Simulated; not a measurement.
# GeO, PBE: a self-consistent calculation at fixed positions

Program: an electronic-structure code (development build), plane waves with its own PAW datasets. The cell is a known structure type with other elements put in, at an estimated volume. It was generated, and needn't be a real material.

## Input

Lengths are in Å, energies in eV and positions fractional. Keys for the starting density, mixing and convergence are left out.

```yaml
crystal:
  lattice:
    - [0.0, 2.344733, 2.344733]
    - [2.344733, 0.0, 2.344733]
    - [2.344733, 2.344733, 0.0]
  atoms:
    - { symbol: Ge, position: [0.0, 0.0, 0.0] }
    - { symbol: O, position: [0.25, 0.25, 0.25] }
kpoints:
  mp_grid: { grid: [7, 7, 7], shift: [0.0, 0.0, 0.0] }
magnetization:
  spin_polarized: false
scf:
  occupations: { method: fermi_dirac }
  lower_state_search: "off"
hamiltonian:
  pseudopotentials: { kind: paw }
  xc: pbe
basis:
  ecutwfc: 420
```

## Result

- Free energy: -4860.3786 eV per cell, -2430.1893 eV per atom (its zero depends on the PAW datasets)
- Energy extrapolated to zero smearing: -4860.3678 eV per cell
- Valence electrons: 20
- k-points at the start of the run: 20
- Spin: not polarised

Electrons near each atom are the smooth valence density's integral over a sphere (radii in Å: Ge 1.40, O 0.95). The spheres may overlap, only waves up to 11 Å⁻¹ are summed, and the values aren't ionic charges.

| Atom | Electrons |
|---|---|
| Ge 1 | 13.14 |
| O 2 | 5.74 |

Long-wave Fourier components of the smooth valence density, as the integral over the cell of the density times exp(-iG·r), in electrons:

| h k l | d, Å | Re | Im |
|---|---|---|---|
| 0 0 1 | 2.708 | 9.06 | -4.13 |
| 0 1 0 | 2.708 | 9.06 | -4.13 |
| 1 0 0 | 2.708 | 9.06 | -4.13 |
| 1 1 1 | 2.708 | 9.06 | 4.13 |
| 0 1 1 | 2.345 | 4.60 | 0.00 |
| 1 0 1 | 2.345 | 4.60 | 0.00 |
| 1 1 0 | 2.345 | 4.60 | 0.00 |
| 0 1 -1 | 1.658 | 8.46 | 0.00 |
| 1 0 -1 | 1.658 | 8.46 | 0.00 |
| 1 1 2 | 1.658 | 8.46 | 0.00 |
| 1 -1 0 | 1.658 | 8.46 | 0.00 |
| 1 2 1 | 1.658 | 8.46 | 0.00 |
| 2 1 1 | 1.658 | 8.46 | 0.00 |
| 0 1 2 | 1.414 | 5.29 | 1.56 |

This state isn't known to be the ground state.
